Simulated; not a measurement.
# Cd2Se4O10, a composed functional: a self-consistent calculation at fixed positions

Program: an electronic-structure code (development build), plane waves with its own PAW datasets. The cell matches entry 2010004 of the Crystallography Open Database, at 1.011 times its volume per atom.

## Input

Lengths are in Å, energies in eV and positions fractional. Keys for the starting density, mixing and convergence are left out.

```yaml
crystal:
  lattice:
    - [4.026806, 5.680387, 0.0]
    - [4.026806, -5.680387, 0.0]
    - [2.96431, 0.0, -5.2651]
  atoms:
    - { symbol: Cd, position: [0.58867, 0.41133, 0.75] }
    - { symbol: Cd, position: [0.41133, 0.58867, 0.25] }
    - { symbol: Se, position: [0.28494, 0.00388, 0.38141] }
    - { symbol: Se, position: [0.99612, 0.71506, 0.11859] }
    - { symbol: Se, position: [0.71506, 0.99612, 0.61859] }
    - { symbol: Se, position: [0.00388, 0.28494, 0.88141] }
    - { symbol: O, position: [0.4752, 0.9204, 0.2771] }
    - { symbol: O, position: [0.0796, 0.5248, 0.2229] }
    - { symbol: O, position: [0.5248, 0.0796, 0.7229] }
    - { symbol: O, position: [0.9204, 0.4752, 0.7771] }
    - { symbol: O, position: [0.4043, 0.2749, 0.1825] }
    - { symbol: O, position: [0.7251, 0.5957, 0.3175] }
    - { symbol: O, position: [0.5957, 0.7251, 0.8175] }
    - { symbol: O, position: [0.2749, 0.4043, 0.6825] }
    - { symbol: O, position: [0.0865, 0.9135, 0.25] }
    - { symbol: O, position: [0.9135, 0.0865, 0.75] }
kpoints:
  mp_grid: { grid: [3, 3, 4], shift: [0.5, 0.5, 0.5] }
magnetization:
  spin_polarized: false
scf:
  occupations: { method: fermi_dirac }
  lower_state_search: "off"
hamiltonian:
  pseudopotentials: { kind: paw }
  xc: { exchange: { pbe: 0.33, slater: 0.67 }, correlation: lda }
basis:
  ecutwfc: 420
```

## Result

- Free energy: -43665.9848 eV per cell, -2729.1241 eV per atom (its zero depends on the PAW datasets)
- Energy extrapolated to zero smearing: -43665.9848 eV per cell
- Valence electrons: 164
- k-points at the start of the run: 12
- Spin: not polarised

Electrons near each atom are the smooth valence density's integral over a sphere (radii in Å: Cd 1.40, Se 1.40, O 0.95). The spheres may overlap, only waves up to 11 Å⁻¹ are summed, and the values aren't ionic charges.

| Atom | Electrons |
|---|---|
| Cd 1 | 18.65 |
| Cd 2 | 18.65 |
| Se 3 | 16.70 |
| Se 4 | 16.70 |
| Se 5 | 16.70 |
| Se 6 | 16.70 |
| O 7 | 5.76 |
| O 8 | 5.76 |
| O 9 | 5.76 |
| O 10 | 5.76 |
| O 11 | 5.77 |
| O 12 | 5.77 |
| O 13 | 5.77 |
| O 14 | 5.77 |
| O 15 | 5.77 |
| O 16 | 5.77 |

Long-wave Fourier components of the smooth valence density, as the integral over the cell of the density times exp(-iG·r), in electrons:

| h k l | d, Å | Re | Im |
|---|---|---|---|
| 0 1 0 | 5.971 | -10.8 | 0.00 |
| 1 0 0 | 5.971 | -10.8 | 0.00 |
| 1 -1 0 | 5.680 | 4.18 | 0.00 |
| 0 1 1 | 5.159 | 19.0 | 0.00 |
| 1 0 1 | 5.159 | -19.0 | 0.00 |
| 1 -1 1 | 3.861 | -19.9 | 0.00 |
| 1 -1 -1 | 3.861 | 19.9 | 0.00 |
| 1 1 0 | 3.509 | 4.26 | 0.00 |
| 1 -2 0 | 3.333 | -22.6 | 0.00 |
| 2 -1 0 | 3.333 | -22.6 | 0.00 |
| 0 1 -1 | 3.321 | -57.1 | 0.00 |
| 1 0 -1 | 3.321 | 57.1 | 0.00 |
| 0 2 1 | 3.241 | -60.1 | 0.00 |
| 2 0 1 | 3.241 | 60.1 | 0.00 |

This state isn't known to be the ground state.
